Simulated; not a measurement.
# In4Au2, PBE: a self-consistent calculation at fixed positions

Program: an electronic-structure code (development build), plane waves with its own PAW datasets. The cell is a known structure type with other elements put in, then strained and with its atoms displaced. It was generated, and needn't be a real material.

## Input

Lengths are in Å, energies in eV and positions fractional. Keys for the starting density, mixing and convergence are left out.

```yaml
crystal:
  lattice:
    - [-3.462393, 3.514242, 2.948207]
    - [3.3503, -3.404088, 2.676092]
    - [3.470508, 3.412202, -2.813336]
  atoms:
    - { symbol: In, position: [0.664765, 0.208577, 0.861037] }
    - { symbol: In, position: [0.155751, 0.298217, 0.483124] }
    - { symbol: In, position: [0.391995, 0.881151, 0.193159] }
    - { symbol: In, position: [0.803248, 0.672355, 0.531864] }
    - { symbol: Au, position: [0.306684, 0.317065, 0.043632] }
    - { symbol: Au, position: [0.706642, 0.714398, 0.965453] }
kpoints:
  mp_grid: { grid: [4, 4, 4], shift: [0.5, 0.0, 0.5] }
magnetization:
  spin_polarized: false
scf:
  occupations: { method: fermi_dirac, width: 0.0402 }
  lower_state_search: "off"
hamiltonian:
  pseudopotentials: { kind: paw }
  xc: pbe
basis:
  ecutwfc: 420
```

## Result

- Free energy: -48689.4601 eV per cell, -8114.9100 eV per atom (its zero depends on the PAW datasets)
- Energy extrapolated to zero smearing: -48689.4558 eV per cell
- Valence electrons: 90
- k-points at the start of the run: 32
- Spin: not polarised

Electrons near each atom are the smooth valence density's integral over a sphere (radii in Å: In 1.40, Au 1.40). The spheres may overlap, only waves up to 11 Å⁻¹ are summed, and the values aren't ionic charges.

| Atom | Electrons |
|---|---|
| In 1 | 11.51 |
| In 2 | 11.45 |
| In 3 | 11.46 |
| In 4 | 11.51 |
| Au 5 | 18.07 |
| Au 6 | 18.12 |

Long-wave Fourier components of the smooth valence density, as its integral over the cell times exp(-iG·r), in electrons:

| h k l | d, Å | Re | Im |
|---|---|---|---|
| 0 0 1 | 4.866 | 20.2 | -1.65 |
| 1 -1 0 | 4.848 | 24.4 | 0.17 |
| 1 0 0 | 4.448 | -13.3 | 3.80 |
| 1 0 -1 | 4.423 | -1.58 | -1.07 |
| 0 1 -1 | 4.281 | -1.52 | 2.59 |
| 0 1 0 | 4.252 | -7.15 | -2.51 |
| 1 -1 1 | 3.461 | 10.6 | 1.21 |
| 1 -1 -1 | 3.408 | 2.01 | -1.84 |
| 1 1 -1 | 2.809 | 6.62 | 2.07 |
| 2 -1 0 | 2.764 | 17.6 | 1.32 |
| 2 -1 -1 | 2.745 | -15.9 | -2.95 |
| 1 0 1 | 2.727 | -32.0 | 4.78 |
| 1 0 -2 | 2.710 | 19.1 | 2.70 |
| 0 1 -2 | 2.689 | -18.6 | -2.57 |

This state isn't known to be the ground state.
